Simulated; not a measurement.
# SiSnBr2H4, a composed functional: a self-consistent calculation at fixed positions

Program: an electronic-structure code (development build), plane waves with its own PAW datasets. The system is an isolated atom, molecule or cluster in a periodic box.

## Input

Lengths are in Å, energies in eV and positions fractional. Keys for the starting density, mixing and convergence are left out.

```yaml
crystal:
  lattice:
    - [15.670494, 0.0, 0.0]
    - [0.0, 15.783483, 0.0]
    - [0.0, 0.0, 14.617426]
  atoms:
    - { symbol: Si, position: [0.483204453, 0.59893974, 0.527458714] }
    - { symbol: Sn, position: [0.545440039, 0.462137278, 0.4785052] }
    - { symbol: Br, position: [0.344420043, 0.605756903, 0.481651641] }
    - { symbol: H, position: [0.487269167, 0.607393494, 0.630767242] }
    - { symbol: H, position: [0.534824348, 0.658045543, 0.494456891] }
    - { symbol: Br, position: [0.489353507, 0.341954457, 0.580757385] }
    - { symbol: H, position: [0.655579957, 0.461923726, 0.479195446] }
    - { symbol: H, position: [0.511352426, 0.440639499, 0.369232758] }
kpoints:
  mp_grid: { grid: [1, 1, 1], shift: [0.0, 0.0, 0.0] }
magnetization:
  spin_polarized: false
scf:
  occupations: { method: fermi_dirac, width: 0.0255 }
  lower_state_search: "off"
hamiltonian:
  pseudopotentials: { kind: paw }
  xc: { exchange: r2scan, correlation: pbe }
basis:
  ecutwfc: 500
```

## Result

- Free energy: -12327.3106 eV per cell, -1540.9138 eV per atom (its zero depends on the PAW datasets)
- Energy extrapolated to zero smearing: -12327.3106 eV per cell
- Valence electrons: 36
- k-points at the start of the run: 1
- Spin: not polarised

Electrons near each atom are the smooth valence density's integral over a sphere (radii in Å: Si 1.40, Sn 1.40, Br 1.40, H 0.66). The spheres may overlap, only waves up to 11 Å⁻¹ are summed, and the values aren't ionic charges.

| Atom | Electrons |
|---|---|
| Si 1 | 3.93 |
| Sn 2 | 12.44 |
| Br 3 | 6.14 |
| H 4 | 0.71 |
| H 5 | 0.83 |
| Br 6 | 6.09 |
| H 7 | 0.65 |
| H 8 | 0.66 |

Long-wave Fourier components of the smooth valence density, as its integral over the cell times exp(-iG·r), in electrons:

| h k l | d, Å | Re | Im |
|---|---|---|---|
| 0 1 0 | 15.784 | -28.5 | -1.80 |
| 1 0 0 | 15.671 | -30.9 | -1.73 |
| 0 0 1 | 14.617 | -33.0 | 1.23 |
| 1 1 0 | 11.120 | 28.7 | 3.74 |
| 1 -1 0 | 11.120 | 20.2 | -2.97 |
| 0 1 1 | 10.725 | 28.1 | 1.46 |
| 0 1 -1 | 10.725 | 24.7 | 0.89 |
| 1 0 1 | 10.689 | 28.6 | -0.07 |
| 1 0 -1 | 10.689 | 27.8 | 3.14 |
| 1 1 1 | 8.850 | -28.4 | -3.52 |
| 1 1 -1 | 8.850 | -24.7 | -2.40 |
| 1 -1 1 | 8.850 | -17.4 | 3.08 |
| 1 -1 -1 | 8.850 | -19.6 | 1.73 |
| 0 2 0 | 7.892 | 12.5 | 1.79 |

This state isn't known to be the ground state.
